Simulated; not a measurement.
# ThPd2Ge2, PBE: a self-consistent calculation at fixed positions

Program: an electronic-structure code (development build), plane waves with its own PAW datasets. The cell is strained, with displaced atoms. It was generated, and needn't be a real material.

## Input

Lengths are in Å, energies in eV and positions fractional. Keys for the starting density, mixing and convergence are left out.

```yaml
crystal:
  lattice:
    - [-0.009298, 4.399812, -0.001895]
    - [4.407506, -0.009298, -0.001003]
    - [2.200284, 2.197486, -5.181277]
  atoms:
    - { symbol: Th, position: [0.014466, 0.01808, 0.98546] }
    - { symbol: Pd, position: [0.77165, 0.321048, 0.477852], spin: 1, spin_axis: [0.28601, 0.95649, 0.05773] }
    - { symbol: Pd, position: [0.233143, 0.746224, 0.512102], spin: 1, spin_axis: [-0.40971, -0.17551, 0.89517] }
    - { symbol: Ge, position: [0.406763, 0.334552, 0.201054] }
    - { symbol: Ge, position: [0.617939, 0.596942, 0.776992] }
kpoints:
  mp_grid: { grid: [5, 5, 4], shift: [0.5, 0.0, 0.5] }
magnetization:
  noncollinear: true
  spin_orbit: false
scf:
  occupations: { method: cold, width: 0.0207 }
hamiltonian:
  pseudopotentials: { kind: paw }
  xc: pbe
basis:
  ecutwfc: 420
```

## Result

- Free energy: -35772.4294 eV per cell, -7154.4859 eV per atom (its zero depends on the PAW datasets)
- Energy extrapolated to zero smearing: -35772.4294 eV per cell
- Valence electrons: 76
- k-points at the start of the run: 50
- Spin: spinor wavefunctions, with every site's spin moment under 0.01 μB

Electrons near each atom are the smooth valence density's integral over a sphere (radii in Å: Th 1.40, Pd 1.40, Ge 1.40). The spheres may overlap, only waves up to 11 Å⁻¹ are summed, and the values aren't ionic charges.

| Atom | Electrons |
|---|---|
| Th 1 | 8.45 |
| Pd 2 | 17.32 |
| Pd 3 | 17.34 |
| Ge 4 | 13.26 |
| Ge 5 | 13.33 |

Long-wave Fourier components of the smooth valence density, as its integral over the cell times exp(-iG·r), in electrons:

| h k l | d, Å | Re | Im |
|---|---|---|---|
| 0 0 1 | 5.180 | -17.1 | 0.14 |
| 0 1 1 | 4.056 | -9.13 | -6.29 |
| 0 1 0 | 4.055 | -15.2 | -2.59 |
| 1 0 1 | 4.051 | -11.8 | 0.14 |
| 1 0 0 | 4.048 | -8.09 | 0.76 |
| 1 -1 0 | 3.120 | -0.71 | -10.2 |
| 1 1 1 | 3.107 | 0.24 | 8.07 |
| 0 1 2 | 2.719 | 7.07 | 1.89 |
| 0 1 -1 | 2.718 | 19.8 | -0.91 |
| 1 0 2 | 2.718 | 8.50 | 0.64 |
| 1 0 -1 | 2.715 | 5.47 | -1.41 |
| 1 -1 1 | 2.673 | 24.2 | 4.67 |
| 1 -1 -1 | 2.672 | 30.2 | 0.80 |
| 1 1 2 | 2.666 | 30.0 | -1.58 |

This state isn't known to be the ground state.
